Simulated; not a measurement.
# O3BaZr, r2SCAN: a self-consistent calculation at fixed positions

Program: an electronic-structure code (development build), plane waves with its own PAW datasets. The cell is a known structure type with other elements put in, at an estimated volume, with no exact symmetry. It was generated, and needn't be a real material.

## Input

Lengths are in Å, energies in eV and positions fractional. Keys for the starting density, mixing and convergence are left out.

```yaml
crystal:
  lattice:
    - [4.10667833, 0.00515477, -0.01522831]
    - [0.00515477, 4.19673182, 0.0140354]
    - [-0.01522831, 0.0140354, 4.14019818]
  atoms:
    - { symbol: O, position: [0.024662, 0.522076, 0.481735] }
    - { symbol: O, position: [0.486151, 0.000549, 0.51269] }
    - { symbol: O, position: [0.487582, 0.477441, 0.988143] }
    - { symbol: Ba, position: [0.993078, 0.019706, 0.01314] }
    - { symbol: Zr, position: [0.52711, 0.51248, 0.478143] }
kpoints:
  mp_grid: { grid: [5, 4, 4], shift: [0.0, 0.0, 0.5] }
magnetization:
  spin_polarized: false
scf:
  occupations: { method: fermi_dirac }
  lower_state_search: "off"
hamiltonian:
  pseudopotentials: { kind: paw }
  xc: r2scan
basis:
  ecutwfc: 500
```

## Result

- Free energy: -11875.1015 eV per cell, -2375.0203 eV per atom (its zero depends on the PAW datasets)
- Energy extrapolated to zero smearing: -11875.1015 eV per cell
- Valence electrons: 40
- k-points at the start of the run: 40
- Spin: not polarised

Electrons near each atom are the smooth valence density's integral over a sphere (radii in Å: O 0.95, Ba 1.40, Zr 1.40). The spheres may overlap, only waves up to 11 Å⁻¹ are summed, and the values aren't ionic charges.

| Atom | Electrons |
|---|---|
| O 1 | 5.80 |
| O 2 | 5.76 |
| O 3 | 5.78 |
| Ba 4 | 7.39 |
| Zr 5 | 10.52 |

Long-wave Fourier components of the smooth valence density, as its integral over the cell times exp(-iG·r), in electrons:

| h k l | d, Å | Re | Im |
|---|---|---|---|
| 0 1 0 | 4.197 | -7.63 | -0.10 |
| 0 0 1 | 4.140 | -7.61 | -1.31 |
| 1 0 0 | 4.107 | -7.61 | -0.15 |
| 0 1 1 | 2.957 | 4.58 | -1.05 |
| 1 1 0 | 2.939 | 4.39 | 0.24 |
| 0 1 -1 | 2.937 | 4.23 | -3.17 |
| 1 -1 0 | 2.931 | 4.39 | -0.61 |
| 1 0 -1 | 2.926 | 4.24 | 0.62 |
| 1 0 1 | 2.905 | 4.42 | -0.78 |
| 1 -1 -1 | 2.404 | 9.05 | 1.13 |
| 1 1 -1 | 2.397 | 9.01 | 1.33 |
| 1 1 1 | 2.396 | 8.86 | 0.61 |
| 1 -1 1 | 2.381 | 8.97 | 0.42 |
| 0 2 0 | 2.098 | 14.2 | -0.83 |

This state isn't known to be the ground state.
